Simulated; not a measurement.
# Si2Fe2Ce, PBE +U: a self-consistent calculation at fixed positions

Program: an electronic-structure code (development build), plane waves with its own PAW datasets. The cell is a known structure type with other elements put in, at an estimated volume. It was generated, and needn't be a real material.

## Input

Lengths are in Å, energies in eV and positions fractional. Keys for the starting density, mixing and convergence are left out.

```yaml
crystal:
  lattice:
    - [0.0, 4.01758994, 0.0]
    - [4.01758994, 0.0, 0.0]
    - [2.00879497, 2.00879497, -4.76933179]
  atoms:
    - { symbol: Si, position: [0.371, 0.371, 0.258] }
    - { symbol: Si, position: [0.629, 0.629, 0.742] }
    - { symbol: Fe, position: [0.75, 0.25, 0.5] }
    - { symbol: Fe, position: [0.25, 0.75, 0.5] }
    - { symbol: Ce, position: [0.0, 0.0, 0.0] }
kpoints:
  mp_grid: { grid: [5, 5, 4], shift: [0.0, 0.0, 0.5] }
magnetization:
  spin_polarized: true
scf:
  occupations: { method: fermi_dirac }
hamiltonian:
  pseudopotentials: { kind: paw }
  xc: pbe
  hubbard:
    projectors: all-electron-ortho-atomic
    sites: [{ species: Fe, l: d, u_eff: 6.18 }]
basis:
  ecutwfc: 420
```

## Result

- Free energy: -16803.7366 eV per cell, -3360.7473 eV per atom (its zero depends on the PAW datasets)
- Energy extrapolated to zero smearing: -16803.6686 eV per cell
- Valence electrons: 52
- k-points at the start of the run: 50 (the crystal's symmetry wasn't imposed)
- Spin: collinear
- Total spin moment of the cell: about 0.0 μB

Electrons near each atom are the smooth valence density's integral over a sphere (radii in Å: Si 1.40, Fe 1.40, Ce 1.40). The spheres may overlap, only waves up to 11 Å⁻¹ are summed, and the values aren't ionic charges. The spin moments are the program's own, from other spheres that don't overlap.

| Atom | Electrons | Spin moment, μB |
|---|---|---|
| Si 1 | 3.90 | 0.01 |
| Si 2 | 3.89 | -0.01 |
| Fe 3 | 16.03 | -2.55 |
| Fe 4 | 16.03 | 2.55 |
| Ce 5 | 9.44 | 0.00 |

Long-wave Fourier components of the smooth valence density, as its integral over the cell times exp(-iG·r), in electrons:

| h k l | d, Å | Re | Im |
|---|---|---|---|
| 0 0 1 | 4.769 | -19.9 | 0.00 |
| 0 1 0 | 3.703 | 3.72 | 0.00 |
| 0 1 1 | 3.703 | 3.72 | 0.00 |
| 1 0 0 | 3.703 | 3.77 | 0.00 |
| 1 0 1 | 3.703 | 3.78 | 0.00 |
| 1 1 1 | 2.841 | -16.3 | 0.00 |
| 1 -1 0 | 2.841 | -16.3 | 0.00 |
| 0 1 2 | 2.493 | 3.98 | 0.00 |
| 0 1 -1 | 2.493 | 3.98 | 0.00 |
| 1 0 2 | 2.493 | 3.88 | 0.00 |
| 1 0 -1 | 2.493 | 3.88 | 0.00 |
| 1 1 0 | 2.441 | 22.8 | 0.00 |
| 1 1 2 | 2.441 | 22.8 | 0.00 |
| 1 -1 1 | 2.441 | 22.8 | 0.00 |

This state isn't known to be the ground state. An open f shell has many self-consistent states, and a run often ends in a higher one.
